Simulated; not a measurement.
# Sb3Tb, HSE06: a self-consistent calculation at fixed positions

Program: an electronic-structure code (development build), plane waves with its own PAW datasets. The cell is a known structure type with other elements put in, at an estimated volume. It was generated, and needn't be a real material.

## Input

Lengths are in Å, energies in eV and positions fractional. Keys for the starting density, mixing and convergence are left out.

```yaml
crystal:
  lattice:
    - [4.782215, 0.0, 0.0]
    - [0.0, 4.782215, 0.0]
    - [0.0, 0.0, 4.782215]
  atoms:
    - { symbol: Sb, position: [0.0, 0.5, 0.5] }
    - { symbol: Sb, position: [0.5, 0.0, 0.5] }
    - { symbol: Sb, position: [0.5, 0.5, 0.0] }
    - { symbol: Tb, position: [0.0, 0.0, 0.0] }
kpoints:
  mp_grid: { grid: [2, 2, 2], shift: [0, 0, 0] }
magnetization:
  spin_polarized: false
scf:
  occupations: { method: fermi_dirac }
hamiltonian:
  pseudopotentials: { kind: paw }
  xc: hse06
basis:
  ecutwfc: 420
```

## Result

The hybrid ran on the mesh above. Its free energy and density were then corrected to a 4×4×4 mesh, by adding the change that a PBE run showed between the two meshes.

- Free energy: -29406.7310 eV per cell, -7351.6827 eV per atom (its zero depends on the PAW datasets)
- Valence electrons: 64
- Spin: not polarised

Electrons near each atom are the smooth valence density's integral over a sphere (radii in Å: Sb 1.40, Tb 1.40). The spheres may overlap, only waves up to 11 Å⁻¹ are summed, and the values aren't ionic charges.

| Atom | Electrons |
|---|---|
| Sb 1 | 13.03 |
| Sb 2 | 13.03 |
| Sb 3 | 13.03 |
| Tb 4 | 16.61 |

Long-wave Fourier components of the smooth valence density, as its integral over the cell times exp(-iG·r), in electrons:

| h k l | d, Å | Re | Im |
|---|---|---|---|
| 0 0 1 | 4.782 | 3.15 | 0.00 |
| 0 1 0 | 4.782 | 3.15 | 0.00 |
| 1 0 0 | 4.782 | 3.15 | 0.00 |
| 0 1 1 | 3.381 | 2.69 | 0.00 |
| 0 1 -1 | 3.381 | 2.69 | 0.00 |
| 1 0 1 | 3.381 | 2.69 | 0.00 |
| 1 0 -1 | 3.381 | 2.69 | 0.00 |
| 1 1 0 | 3.381 | 2.69 | 0.00 |
| 1 -1 0 | 3.381 | 2.69 | 0.00 |
| 1 1 1 | 2.761 | 35.4 | 0.00 |
| 1 1 -1 | 2.761 | 35.4 | 0.00 |
| 1 -1 1 | 2.761 | 35.4 | 0.00 |
| 1 -1 -1 | 2.761 | 35.4 | 0.00 |
| 0 0 2 | 2.391 | 30.8 | 0.00 |

A later search on this cell and these settings reached a state 21 meV per atom lower, so the state above isn't the ground state.
